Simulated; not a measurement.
# Ru2Te4, HSE06: a self-consistent calculation at fixed positions

Program: an electronic-structure code (development build), plane waves with its own PAW datasets. The cell is strained, with displaced atoms. It was generated, and needn't be a real material.

## Input

Lengths are in Å, energies in eV and positions fractional. Keys for the starting density, mixing and convergence are left out.

```yaml
crystal:
  lattice:
    - [5.078931, 3.9e-05, 0.050996]
    - [4.7e-05, 6.425634, 0.293891]
    - [0.038663, 0.1841, 3.918286]
  atoms:
    - { symbol: Ru, position: [0.968676, 0.990487, 0.005394] }
    - { symbol: Ru, position: [0.546035, 0.485739, 0.488258] }
    - { symbol: Te, position: [0.211237, 0.370284, 0.001078] }
    - { symbol: Te, position: [0.798606, 0.620027, 0.043235] }
    - { symbol: Te, position: [0.723905, 0.115489, 0.467442] }
    - { symbol: Te, position: [0.266702, 0.844068, 0.475517] }
kpoints:
  mp_grid: { grid: [2, 2, 3], shift: [0, 0, 0] }
magnetization:
  spin_polarized: false
scf:
  occupations: { method: fermi_dirac }
hamiltonian:
  pseudopotentials: { kind: paw }
  xc: hse06
basis:
  ecutwfc: 420
```

## Result

The hybrid ran on the mesh above. Its free energy and density were then corrected to a 4×3×5 mesh, by adding the change that a PBE run showed between the two meshes.

- Free energy: -39698.9880 eV per cell, -6616.4980 eV per atom (its zero depends on the PAW datasets)
- Valence electrons: 96
- k-points at the start of the run: 8
- Spin: not polarised

Electrons near each atom are the smooth valence density's integral over a sphere (radii in Å: Ru 1.40, Te 1.40). The spheres may overlap, only waves up to 11 Å⁻¹ are summed, and the values aren't ionic charges.

| Atom | Electrons |
|---|---|
| Ru 1 | 15.66 |
| Ru 2 | 15.64 |
| Te 3 | 14.25 |
| Te 4 | 14.54 |
| Te 5 | 14.40 |
| Te 6 | 14.24 |

Long-wave Fourier components of the smooth valence density, as its integral over the cell times exp(-iG·r), in electrons:

| h k l | d, Å | Re | Im |
|---|---|---|---|
| 0 1 0 | 6.405 | -1.47 | 1.28 |
| 1 0 0 | 5.078 | 3.80 | 6.11 |
| 1 -1 0 | 3.982 | 15.1 | -1.62 |
| 1 1 0 | 3.977 | 18.2 | 3.00 |
| 0 0 1 | 3.905 | -0.03 | -8.42 |
| 0 1 1 | 3.481 | -4.45 | -0.84 |
| 0 1 -1 | 3.205 | -7.50 | -0.89 |
| 0 2 0 | 3.202 | 17.9 | 2.49 |
| 1 0 1 | 3.126 | 30.4 | -1.16 |
| 1 0 -1 | 3.066 | 23.7 | -1.28 |
| 1 1 1 | 2.894 | -27.7 | 1.79 |
| 1 -1 -1 | 2.848 | 25.5 | 2.59 |
| 1 -1 1 | 2.732 | 21.0 | 3.44 |
| 1 -2 0 | 2.710 | -31.4 | 9.83 |

This state isn't known to be the ground state.
